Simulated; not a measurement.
# Tl2Ga2Se3S, r2SCAN with spin-orbit coupling: a self-consistent calculation at fixed positions

Program: an electronic-structure code (development build), plane waves with its own PAW datasets. The cell is a crystal's, with a point defect. It was generated, and needn't be a real material.

## Input

Lengths are in Å, energies in eV and positions fractional. Keys for the starting density, mixing and convergence are left out.

```yaml
crystal:
  lattice:
    - [0.020516, -0.061866, 6.427412]
    - [4.115645, -4.216377, 3.265398]
    - [3.976532, 4.09778, -3.239652]
  atoms:
    - { symbol: Tl, position: [0.262054, 0.994906, 0.003783] }
    - { symbol: Tl, position: [0.73897, 0.019269, 0.977496] }
    - { symbol: Ga, position: [0.785686, 0.473885, 0.521388] }
    - { symbol: Ga, position: [0.30911, 0.483691, 0.571914] }
    - { symbol: Se, position: [0.613235, 0.52986, 0.829243] }
    - { symbol: S, position: [0.13549, 0.200711, 0.475994] }
    - { symbol: Se, position: [0.338426, 0.517459, 0.192069] }
    - { symbol: Se, position: [0.874388, 0.809848, 0.490718] }
kpoints:
  mp_grid: { grid: [4, 3, 3], shift: [0.0, 0.5, 0.0] }
magnetization:
  noncollinear: true
  spin_orbit: true
scf:
  occupations: { method: fermi_dirac }
hamiltonian:
  pseudopotentials: { kind: paw_fr }
  xc: r2scan
basis:
  ecutwfc: 500
```

## Result

- Free energy: -47759.8324 eV per cell, -5969.9791 eV per atom (its zero depends on the PAW datasets)
- Energy extrapolated to zero smearing: -47759.8310 eV per cell
- Valence electrons: 106
- k-points at the start of the run: 19
- Spin: spinor wavefunctions, with every site's spin moment under 0.01 μB

Electrons near each atom are the smooth valence density's integral over a sphere (radii in Å: Tl 1.40, Ga 1.40, Se 1.40, S 1.32). The spheres may overlap, only waves up to 11 Å⁻¹ are summed, and the values aren't ionic charges.

| Atom | Electrons |
|---|---|
| Tl 1 | 11.16 |
| Tl 2 | 11.15 |
| Ga 3 | 12.02 |
| Ga 4 | 12.62 |
| Se 5 | 15.45 |
| S 6 | 5.32 |
| Se 7 | 14.98 |
| Se 8 | 15.00 |

Long-wave Fourier components of the smooth valence density, as its integral over the cell times exp(-iG·r), in electrons:

| h k l | d, Å | Re | Im |
|---|---|---|---|
| 0 1 0 | 5.861 | -23.0 | 8.95 |
| 0 0 1 | 5.694 | -7.69 | 5.29 |
| 1 1 -1 | 5.117 | -1.88 | -10.4 |
| 1 1 0 | 5.047 | 11.6 | 8.47 |
| 1 0 0 | 5.024 | -8.00 | 4.09 |
| 1 0 -1 | 5.017 | -3.12 | -2.91 |
| 0 1 -1 | 4.124 | 20.6 | -0.57 |
| 0 1 1 | 4.045 | 20.7 | -9.17 |
| 1 2 -1 | 3.246 | 27.3 | -2.62 |
| 2 1 -1 | 3.213 | 2.08 | 5.05 |
| 1 2 0 | 3.209 | -28.9 | 2.23 |
| 1 -1 0 | 3.191 | 26.4 | 0.81 |
| 1 1 -2 | 3.181 | -29.1 | 3.75 |
| 1 -1 -1 | 3.171 | -19.8 | 0.78 |

This state isn't known to be the ground state.
